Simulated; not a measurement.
# SbMnPd2, r2SCAN0: a self-consistent calculation at fixed positions

Program: an electronic-structure code (development build), plane waves with its own PAW datasets. The cell is strained, with displaced atoms. It was generated, and needn't be a real material.

## Input

Lengths are in Å, energies in eV and positions fractional. Keys for the starting density, mixing and convergence are left out.

```yaml
crystal:
  lattice:
    - [0.100412, 3.258171, 3.152698]
    - [3.212284, 0.054943, 3.198167]
    - [3.196111, 3.287467, 0.071116]
  atoms:
    - { symbol: Sb, position: [0.037991, 0.069368, 0.919976], spin: 0.0 }
    - { symbol: Mn, position: [0.500918, 0.519576, 0.450649], spin: 4.5 }
    - { symbol: Pd, position: [0.235452, 0.291763, 0.247697], spin: 1.0 }
    - { symbol: Pd, position: [0.782006, 0.662291, 0.756384], spin: 1.0 }
kpoints:
  mp_grid: { grid: [5, 5, 5], shift: [0, 0, 0] }
magnetization:
  spin_polarized: true
scf:
  occupations: { method: fermi_dirac }
hamiltonian:
  pseudopotentials: { kind: paw }
  xc: r2scan0
basis:
  ecutwfc: 500
```

## Result

- Free energy: -24371.7802 eV per cell, -6092.9451 eV per atom (its zero depends on the PAW datasets)
- Energy extrapolated to zero smearing: -24371.7741 eV per cell
- Valence electrons: 66
- k-points at the start of the run: 63
- Spin: collinear
- Total spin moment of the cell: about 4.6 μB

Electrons near each atom are the smooth valence density's integral over a sphere (radii in Å: Sb 1.40, Mn 1.40, Pd 1.40). The spheres may overlap, only waves up to 11 Å⁻¹ are summed, and the values aren't ionic charges. The spin moments are the program's own, from other spheres that don't overlap.

| Atom | Electrons | Spin moment, μB |
|---|---|---|
| Sb 1 | 13.59 | -0.02 |
| Mn 2 | 14.13 | 4.36 |
| Pd 3 | 17.64 | 0.07 |
| Pd 4 | 17.86 | 0.06 |

Long-wave Fourier components of the smooth valence density, as the integral over the cell of the density times exp(-iG·r), in electrons:

| h k l | d, Å | Re | Im |
|---|---|---|---|
| 1 1 1 | 3.758 | 5.17 | -3.38 |
| 0 1 0 | 3.674 | -12.6 | -4.48 |
| 0 0 1 | 3.645 | -1.19 | 1.40 |
| 1 0 0 | 3.602 | 2.40 | -2.56 |
| 1 0 1 | 3.244 | -5.03 | 7.44 |
| 0 1 1 | 3.152 | -2.77 | -0.38 |
| 1 1 0 | 3.138 | -5.69 | -9.28 |
| 1 1 2 | 2.291 | 31.4 | 7.32 |
| 1 2 1 | 2.266 | 27.7 | -0.17 |
| 2 1 1 | 2.264 | 32.0 | -0.83 |
| 0 1 -1 | 2.248 | 27.2 | -6.32 |
| 1 -1 0 | 2.232 | 29.2 | -0.71 |
| 1 0 -1 | 2.184 | 29.2 | -7.58 |
| 2 1 2 | 1.970 | -1.64 | -2.95 |

This state isn't known to be the ground state.
